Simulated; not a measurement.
# Ni2S2Si, a composed functional: a self-consistent calculation at fixed positions

Program: an electronic-structure code (development build), plane waves with its own PAW datasets. The cell is a known structure type with other elements put in, at an estimated volume. It was generated, and needn't be a real material.

## Input

Lengths are in Å, energies in eV and positions fractional. Keys for the starting density, mixing and convergence are left out.

```yaml
crystal:
  lattice:
    - [3.19415852, 0.0, 0.0]
    - [-1.59707926, 2.76622479, 0.0]
    - [0.0, 0.0, 8.35132191]
  atoms:
    - { symbol: Ni, position: [0.3333, 0.6667, 0.141], spin: 2.0 }
    - { symbol: Ni, position: [0.6667, 0.3333, 0.859], spin: -2.0 }
    - { symbol: S, position: [0.3333, 0.6667, 0.667] }
    - { symbol: S, position: [0.6667, 0.3333, 0.333] }
    - { symbol: Si, position: [0.0, 0.0, 0.0] }
kpoints:
  mp_grid: { grid: [6, 6, 2], shift: [0, 0, 0] }
magnetization:
  spin_polarized: true
scf:
  occupations: { method: gaussian, width: 0.0174 }
hamiltonian:
  pseudopotentials: { kind: paw }
  xc:
    exchange: pbe
    correlation: pbe
    exx: { coeff: 0.373, omega: 0.265 }
basis:
  ecutwfc: 420
```

## Result

- Free energy: -14114.2239 eV per cell, -2822.8448 eV per atom (its zero depends on the PAW datasets)
- Energy extrapolated to zero smearing: -14114.2239 eV per cell
- Valence electrons: 52
- k-points at the start of the run: 26
- Spin: collinear
- Total spin moment of the cell: about 0.0 μB

Electrons near each atom are the smooth valence density's integral over a sphere (radii in Å: Ni 1.38, S 1.32, Si 1.40). The spheres may overlap, only waves up to 11 Å⁻¹ are summed, and the values aren't ionic charges. The spin moments are the program's own, from other spheres that don't overlap.

| Atom | Electrons | Spin moment, μB |
|---|---|---|
| Ni 1 | 18.21 | 0.49 |
| Ni 2 | 18.21 | -0.49 |
| S 3 | 5.08 | -0.21 |
| S 4 | 5.08 | 0.23 |
| Si 5 | 4.19 | 0.00 |

Long-wave Fourier components of the smooth valence density, as its integral over the cell times exp(-iG·r), in electrons:

| h k l | d, Å | Re | Im |
|---|---|---|---|
| 0 0 1 | 8.351 | 19.8 | 0.00 |
| 0 0 2 | 4.176 | -7.92 | 0.00 |
| 0 0 3 | 2.784 | -17.9 | 0.00 |
| 0 1 0 | 2.766 | -14.5 | 0.00 |
| 1 0 0 | 2.766 | -14.5 | 0.00 |
| 1 -1 0 | 2.766 | -14.5 | 0.00 |
| 0 1 1 | 2.626 | 7.64 | 0.00 |
| 0 1 -1 | 2.626 | -20.6 | 0.00 |
| 1 0 1 | 2.626 | -20.6 | 0.00 |
| 1 0 -1 | 2.626 | 7.64 | 0.00 |
| 1 -1 1 | 2.626 | 7.63 | 0.00 |
| 1 -1 -1 | 2.626 | -20.6 | 0.00 |
| 0 1 2 | 2.306 | 25.2 | 0.00 |
| 0 1 -2 | 2.306 | -18.6 | 0.00 |

This state isn't known to be the ground state.
